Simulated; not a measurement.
# Pb2Pd4Gd4, PBE +U: a self-consistent calculation at fixed positions

Program: an electronic-structure code (development build), plane waves with its own PAW datasets. The cell is strained, with displaced atoms. It was generated, and needn't be a real material.

## Input

Lengths are in Å, energies in eV and positions fractional. Keys for the starting density, mixing and convergence are left out.

```yaml
crystal:
  lattice:
    - [8.032095, -0.140584, 0.071488]
    - [-0.140584, 7.745169, -0.041844]
    - [0.034175, -0.020004, 3.647614]
  atoms:
    - { symbol: Pb, position: [0.006573, 0.005893, 0.99723] }
    - { symbol: Pb, position: [0.501391, 0.48458, 0.980627] }
    - { symbol: Pd, position: [0.376481, 0.874838, 0.99843] }
    - { symbol: Pd, position: [0.127525, 0.37025, 0.971411] }
    - { symbol: Pd, position: [0.623426, 0.126527, 0.025975] }
    - { symbol: Pd, position: [0.879384, 0.641155, 0.955813] }
    - { symbol: Gd, position: [0.15654, 0.669904, 0.472368] }
    - { symbol: Gd, position: [0.32868, 0.179647, 0.510238] }
    - { symbol: Gd, position: [0.8361, 0.323488, 0.499216] }
    - { symbol: Gd, position: [0.664382, 0.841184, 0.498242] }
kpoints:
  mp_grid: { grid: [3, 3, 5], shift: [0.5, 0.0, 0.5] }
magnetization:
  spin_polarized: true
scf:
  occupations: { method: fermi_dirac }
hamiltonian:
  pseudopotentials: { kind: paw }
  xc: pbe
  hubbard:
    projectors: all-electron-ortho-atomic
    sites: [{ species: Gd, l: f, u_eff: 2.02 }]
basis:
  ecutwfc: 420
```

## Result

- Free energy: -89040.6876 eV per cell, -8904.0688 eV per atom (its zero depends on the PAW datasets)
- Energy extrapolated to zero smearing: -89040.6051 eV per cell
- Valence electrons: 172
- k-points at the start of the run: 23
- Spin: collinear
- Total spin moment of the cell: about 0.0 μB

Electrons near each atom are the smooth valence density's integral over a sphere (radii in Å: Pb 1.40, Pd 1.40, Gd 1.40). The spheres may overlap, only waves up to 11 Å⁻¹ are summed, and the values aren't ionic charges. The spin moments are the program's own, from other spheres that don't overlap.

| Atom | Electrons | Spin moment, μB |
|---|---|---|
| Pb 1 | 12.12 | 0.00 |
| Pb 2 | 12.09 | 0.00 |
| Pd 3 | 17.36 | 0.01 |
| Pd 4 | 17.41 | 0.01 |
| Pd 5 | 17.42 | -0.01 |
| Pd 6 | 17.36 | 0.00 |
| Gd 7 | 15.75 | -7.00 |
| Gd 8 | 15.76 | -6.99 |
| Gd 9 | 15.73 | 7.01 |
| Gd 10 | 15.73 | 7.01 |

Long-wave Fourier components of the smooth valence density, as its integral over the cell times exp(-iG·r), in electrons:

| h k l | d, Å | Re | Im |
|---|---|---|---|
| 1 0 0 | 8.027 | 1.24 | -0.90 |
| 0 1 0 | 7.741 | 2.23 | -2.33 |
| 1 -1 0 | 5.674 | -21.2 | -0.10 |
| 1 1 0 | 5.476 | -23.6 | 3.85 |
| 2 0 0 | 4.014 | -3.89 | -2.03 |
| 0 2 0 | 3.871 | -12.6 | 2.50 |
| 0 0 1 | 3.647 | 22.4 | 3.77 |
| 2 -1 0 | 3.616 | 0.77 | -2.43 |
| 1 -2 0 | 3.536 | -6.17 | 4.29 |
| 2 1 0 | 3.513 | -2.83 | 1.25 |
| 1 2 0 | 3.439 | -0.25 | -4.45 |
| 1 0 1 | 3.343 | -1.30 | 2.06 |
| 0 1 -1 | 3.312 | 1.07 | 5.13 |
| 1 0 -1 | 3.298 | -1.16 | -4.35 |

This state isn't known to be the ground state.
